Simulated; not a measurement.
# O6Tl6F2C2, LDA: a self-consistent calculation at fixed positions

Program: an electronic-structure code (development build), plane waves with its own PAW datasets. The cell is disordered. It was generated, and needn't be a real material.

## Input

Lengths are in Å, energies in eV and positions fractional. Keys for the starting density, mixing and convergence are left out.

```yaml
crystal:
  lattice:
    - [6.824383, 1.037372, -0.628188]
    - [0.340137, 6.79809, 0.153568]
    - [1.025009, 0.290916, 7.059974]
  atoms:
    - { symbol: O, position: [0.040764, 0.022598, 0.847253] }
    - { symbol: O, position: [0.846324, 0.597496, 0.021314] }
    - { symbol: O, position: [0.734522, 0.601532, 0.61018] }
    - { symbol: O, position: [0.790982, 0.255199, 0.972737] }
    - { symbol: O, position: [0.512314, 0.326911, 0.568118] }
    - { symbol: O, position: [0.171755, 0.479525, 0.58858] }
    - { symbol: Tl, position: [0.16344, 0.885086, 0.202621] }
    - { symbol: Tl, position: [0.400432, 0.598461, 0.84936] }
    - { symbol: Tl, position: [0.271957, 0.350533, 0.228353] }
    - { symbol: Tl, position: [0.660575, 0.960152, 0.787478] }
    - { symbol: F, position: [0.293788, 0.132844, 0.916924] }
    - { symbol: F, position: [0.837613, 0.588946, 0.321043] }
    - { symbol: C, position: [0.448434, 0.724455, 0.468349] }
    - { symbol: C, position: [0.109275, 0.818124, 0.603346] }
    - { symbol: Tl, position: [0.666992, 0.979431, 0.254177] }
    - { symbol: Tl, position: [0.921786, 0.225125, 0.510843] }
kpoints:
  mp_grid: { grid: [3, 3, 3], shift: [0.5, 0.0, 0.0] }
magnetization:
  spin_polarized: false
scf:
  occupations: { method: fermi_dirac, width: 0.0685 }
  lower_state_search: "off"
hamiltonian:
  pseudopotentials: { kind: paw }
  xc: lda
basis:
  ecutwfc: 420
```

## Result

- Free energy: -72245.9661 eV per cell, -4515.3729 eV per atom (its zero depends on the PAW datasets)
- Energy extrapolated to zero smearing: -72245.8503 eV per cell
- Valence electrons: 136
- k-points at the start of the run: 14
- Spin: not polarised

Electrons near each atom are the smooth valence density's integral over a sphere (radii in Å: O 0.95, Tl 1.40, F 0.96, C 1.06). The spheres may overlap, only waves up to 11 Å⁻¹ are summed, and the values aren't ionic charges.

| Atom | Electrons |
|---|---|
| O 1 | 5.19 |
| O 2 | 5.13 |
| O 3 | 5.19 |
| O 4 | 5.16 |
| O 5 | 5.21 |
| O 6 | 5.20 |
| Tl 7 | 11.12 |
| Tl 8 | 11.10 |
| Tl 9 | 11.11 |
| Tl 10 | 11.08 |
| F 11 | 6.52 |
| F 12 | 6.46 |
| C 13 | 2.90 |
| C 14 | 2.90 |
| Tl 15 | 11.11 |
| Tl 16 | 11.09 |

Long-wave Fourier components of the smooth valence density, as its integral over the cell times exp(-iG·r), in electrons:

| h k l | d, Å | Re | Im |
|---|---|---|---|
| 0 0 1 | 7.115 | -0.66 | 0.48 |
| 1 0 0 | 6.789 | 1.27 | 3.01 |
| 0 1 0 | 6.663 | 3.73 | -2.50 |
| 1 1 0 | 5.295 | -0.08 | 2.72 |
| 1 0 1 | 5.026 | -8.92 | -15.8 |
| 0 1 1 | 5.016 | 11.2 | 1.40 |
| 1 0 -1 | 4.805 | -0.49 | 1.59 |
| 0 1 -1 | 4.724 | 11.2 | 5.03 |
| 1 1 1 | 4.427 | 2.46 | 12.3 |
| 1 -1 0 | 4.353 | 6.05 | 10.1 |
| 1 1 -1 | 4.089 | -4.00 | -11.2 |
| 1 -1 -1 | 3.731 | 13.6 | -10.0 |
| 1 -1 1 | 3.696 | -6.94 | -3.58 |
| 0 0 2 | 3.558 | -8.20 | 4.61 |

This state isn't known to be the ground state.
